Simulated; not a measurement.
# Sb2Cd2Br2Se4, ωPBEh: a self-consistent calculation at fixed positions

Program: an electronic-structure code (development build), plane waves with its own PAW datasets. The cell is a known structure type with other elements put in, at an estimated volume. It was generated, and needn't be a real material.

## Input

Lengths are in Å, energies in eV and positions fractional. Keys for the starting density, mixing and convergence are left out.

```yaml
crystal:
  lattice:
    - [0.0, 4.007043, 0.0]
    - [6.59414, -2.003522, 0.0]
    - [0.19077, 0.0, -9.846042]
  atoms:
    - { symbol: Sb, position: [0.28673, 0.57346, 0.31185] }
    - { symbol: Sb, position: [0.71327, 0.42654, 0.68815] }
    - { symbol: Cd, position: [0.0, 0.0, 0.0] }
    - { symbol: Cd, position: [0.0, 0.0, 0.5] }
    - { symbol: Br, position: [0.36487, 0.72974, 0.92411] }
    - { symbol: Br, position: [0.63513, 0.27026, 0.07589] }
    - { symbol: Se, position: [0.35424, 0.70848, 0.54971] }
    - { symbol: Se, position: [0.64576, 0.29152, 0.45029] }
    - { symbol: Se, position: [0.91539, 0.83078, 0.25877] }
    - { symbol: Se, position: [0.08461, 0.16922, 0.74123] }
kpoints:
  mp_grid: { grid: [3, 2, 1], shift: [0, 0, 0] }
magnetization:
  spin_polarized: false
scf:
  occupations: { method: fermi_dirac }
hamiltonian:
  pseudopotentials: { kind: paw }
  xc: wpbeh
basis:
  ecutwfc: 420
```

## Result

The hybrid ran on the mesh above. Its free energy and density were then corrected to a 5×3×2 mesh, by adding the change that a PBE run showed between the two meshes.

- Free energy: -56936.7610 eV per cell, -5693.6761 eV per atom (its zero depends on the PAW datasets)
- Valence electrons: 148
- k-points at the start of the run: 4
- Spin: not polarised

Electrons near each atom are the smooth valence density's integral over a sphere (radii in Å: Sb 1.40, Cd 1.40, Br 1.40, Se 1.40). The spheres may overlap, only waves up to 11 Å⁻¹ are summed, and the values aren't ionic charges.

| Atom | Electrons |
|---|---|
| Sb 1 | 12.98 |
| Sb 2 | 12.98 |
| Cd 3 | 18.58 |
| Cd 4 | 18.72 |
| Br 5 | 6.06 |
| Br 6 | 6.06 |
| Se 7 | 15.10 |
| Se 8 | 15.10 |
| Se 9 | 15.09 |
| Se 10 | 15.09 |

Long-wave Fourier components of the smooth valence density, as its integral over the cell times exp(-iG·r), in electrons:

| h k l | d, Å | Re | Im |
|---|---|---|---|
| 0 0 1 | 9.846 | -30.0 | 0.00 |
| 0 1 0 | 6.593 | 18.0 | 0.00 |
| 0 1 1 | 5.528 | 34.6 | 0.00 |
| 0 1 -1 | 5.430 | -8.07 | 0.00 |
| 0 0 2 | 4.923 | 17.9 | 0.00 |
| 0 1 2 | 3.982 | 25.0 | 0.00 |
| 0 1 -2 | 3.909 | 28.0 | 0.00 |
| 1 0 0 | 3.834 | 26.8 | 0.00 |
| 1 -1 0 | 3.834 | 26.8 | 0.00 |
| 1 0 1 | 3.579 | 12.7 | 0.00 |
| 1 -1 -1 | 3.579 | 12.7 | 0.00 |
| 1 0 -1 | 3.566 | 7.37 | 0.00 |
| 1 -1 1 | 3.566 | 7.37 | 0.00 |
| 0 2 0 | 3.296 | 1.16 | 0.00 |

This state isn't known to be the ground state.
